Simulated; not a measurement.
# Cl2O2Co2, PBE: a self-consistent calculation at fixed positions

Program: an electronic-structure code (development build), plane waves with its own PAW datasets. The cell is a known structure type with other elements put in, then strained and with its atoms displaced. It was generated, and needn't be a real material.

## Input

Lengths are in Å, energies in eV and positions fractional. Keys for the starting density, mixing and convergence are left out.

```yaml
crystal:
  lattice:
    - [3.57301, 0.042681, 0.015978]
    - [0.042681, 3.704424, -0.021427]
    - [0.026695, -0.035798, 5.938866]
  atoms:
    - { symbol: Cl, position: [0.963471, 0.49748, 0.650469] }
    - { symbol: Cl, position: [0.455955, 0.019276, 0.394058] }
    - { symbol: O, position: [0.972324, 0.061962, 0.048898] }
    - { symbol: O, position: [0.500683, 0.543674, 0.988679] }
    - { symbol: Co, position: [0.011849, 0.511196, 0.173831] }
    - { symbol: Co, position: [0.543635, 0.968352, 0.784987] }
kpoints:
  mp_grid: { grid: [5, 5, 3], shift: [0.5, 0.5, 0.5] }
magnetization:
  spin_polarized: false
scf:
  occupations: { method: gaussian, width: 0.011 }
  lower_state_search: "off"
hamiltonian:
  pseudopotentials: { kind: paw }
  xc: pbe
basis:
  ecutwfc: 420
```

## Result

- Free energy: -13540.8383 eV per cell, -2256.8064 eV per atom (its zero depends on the PAW datasets)
- Energy extrapolated to zero smearing: -13540.8381 eV per cell
- Valence electrons: 60
- k-points at the start of the run: 38
- Spin: not polarised

Electrons near each atom are the smooth valence density's integral over a sphere (radii in Å: Cl 1.28, O 0.95, Co 1.39). The spheres may overlap, only waves up to 11 Å⁻¹ are summed, and the values aren't ionic charges.

| Atom | Electrons |
|---|---|
| Cl 1 | 6.18 |
| Cl 2 | 6.19 |
| O 3 | 5.50 |
| O 4 | 5.47 |
| Co 5 | 16.58 |
| Co 6 | 16.30 |

Long-wave Fourier components of the smooth valence density, as its integral over the cell times exp(-iG·r), in electrons:

| h k l | d, Å | Re | Im |
|---|---|---|---|
| 0 0 1 | 5.938 | 13.3 | 1.22 |
| 0 1 0 | 3.703 | -0.41 | 2.53 |
| 1 0 0 | 3.572 | 0.43 | 3.31 |
| 0 1 -1 | 3.159 | -1.69 | -15.7 |
| 0 1 1 | 3.126 | -6.72 | 17.5 |
| 1 0 1 | 3.074 | -1.63 | -18.3 |
| 1 0 -1 | 3.049 | 8.74 | 20.9 |
| 0 0 2 | 2.969 | -10.7 | -6.64 |
| 1 1 0 | 2.602 | -20.6 | -0.49 |
| 1 -1 0 | 2.541 | -19.5 | 6.83 |
| 1 1 -1 | 2.385 | 1.93 | 2.04 |
| 1 1 1 | 2.382 | 3.23 | -2.48 |
| 1 -1 1 | 2.349 | -2.27 | 3.88 |
| 0 1 -2 | 2.330 | -1.95 | -17.6 |

This state isn't known to be the ground state.
